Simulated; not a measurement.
# NiPd2O2, PBE with spin-orbit coupling: a self-consistent calculation at fixed positions

Program: an electronic-structure code (development build), plane waves with its own PAW datasets. The cell is a known structure type with other elements put in, at an estimated volume. It was generated, and needn't be a real material.

## Input

Lengths are in Å, energies in eV and positions fractional. Keys for the starting density, mixing and convergence are left out.

```yaml
crystal:
  lattice:
    - [2.77684304, 0.0, 0.0]
    - [-1.38842152, 2.40481863, 0.0]
    - [-1.38842152, 0.80160621, 7.6194393]
  atoms:
    - { symbol: Ni, position: [0.0, 0.0, 0.0], spin: 2, spin_axis: [-0.17832, 0.10295, 0.97857] }
    - { symbol: Pd, position: [0.21395, 0.78605, 0.64185], spin: 1, spin_axis: [-0.17832, 0.10295, 0.97857] }
    - { symbol: Pd, position: [0.78605, 0.21395, 0.35815], spin: 1, spin_axis: [-0.17832, 0.10295, 0.97857] }
    - { symbol: O, position: [0.37589, 0.62411, 0.12767] }
    - { symbol: O, position: [0.62411, 0.37589, 0.87233] }
kpoints:
  mp_grid: { grid: [7, 7, 3], shift: [0.5, 0.5, 0.5] }
magnetization:
  noncollinear: true
  spin_orbit: true
scf:
  occupations: { method: gaussian, width: 0.0429 }
hamiltonian:
  pseudopotentials: { kind: paw_fr }
  xc: pbe
basis:
  ecutwfc: 420
```

## Result

- Free energy: -20920.7266 eV per cell, -4184.1453 eV per atom (its zero depends on the PAW datasets)
- Energy extrapolated to zero smearing: -20920.7244 eV per cell
- Valence electrons: 66
- k-points at the start of the run: 74
- Spin: spinor wavefunctions
- Total spin moment of the cell: about (0.1, -0.1, 0.0) μB

Electrons near each atom are the smooth valence density's integral over a sphere (radii in Å: Ni 1.38, Pd 1.40, O 0.95). The spheres may overlap, only waves up to 11 Å⁻¹ are summed, and the values aren't ionic charges. The spin moments are the program's own, under a smooth weight round each atom that overlaps its neighbours', so an atom can show some of a neighbour's spin and they needn't add up to the total.

| Atom | Electrons | Spin moment (x, y, z), μB |
|---|---|---|
| Ni 1 | 19.30 | -0.10, 0.06, 0.07 |
| Pd 2 | 17.33 | 0.09, -0.05, -0.04 |
| Pd 3 | 17.33 | 0.09, -0.05, -0.04 |
| O 4 | 5.72 | -0.01, 0.01, 0.01 |
| O 5 | 5.72 | -0.01, 0.01, 0.01 |

Long-wave Fourier components of the smooth valence density, as its integral over the cell times exp(-iG·r), in electrons:

| h k l | d, Å | Re | Im |
|---|---|---|---|
| 0 0 1 | 7.619 | 3.96 | 0.00 |
| 0 0 2 | 3.810 | 8.92 | 0.00 |
| 0 0 3 | 2.540 | 24.4 | 0.00 |
| 0 1 0 | 2.392 | 10.9 | 0.00 |
| 1 0 0 | 2.392 | 10.9 | 0.00 |
| 1 -1 -1 | 2.392 | 10.9 | 0.00 |
| 0 1 1 | 2.353 | -4.65 | 0.00 |
| 1 0 -1 | 2.353 | -4.65 | 0.00 |
| 1 -1 0 | 2.353 | -4.64 | 0.00 |
| 0 1 -1 | 2.216 | 15.1 | 0.00 |
| 1 0 1 | 2.216 | 15.1 | 0.00 |
| 1 -1 -2 | 2.216 | 15.1 | 0.00 |
| 0 1 2 | 2.128 | 30.4 | 0.00 |
| 1 0 -2 | 2.128 | 30.4 | 0.00 |

This state isn't known to be the ground state.
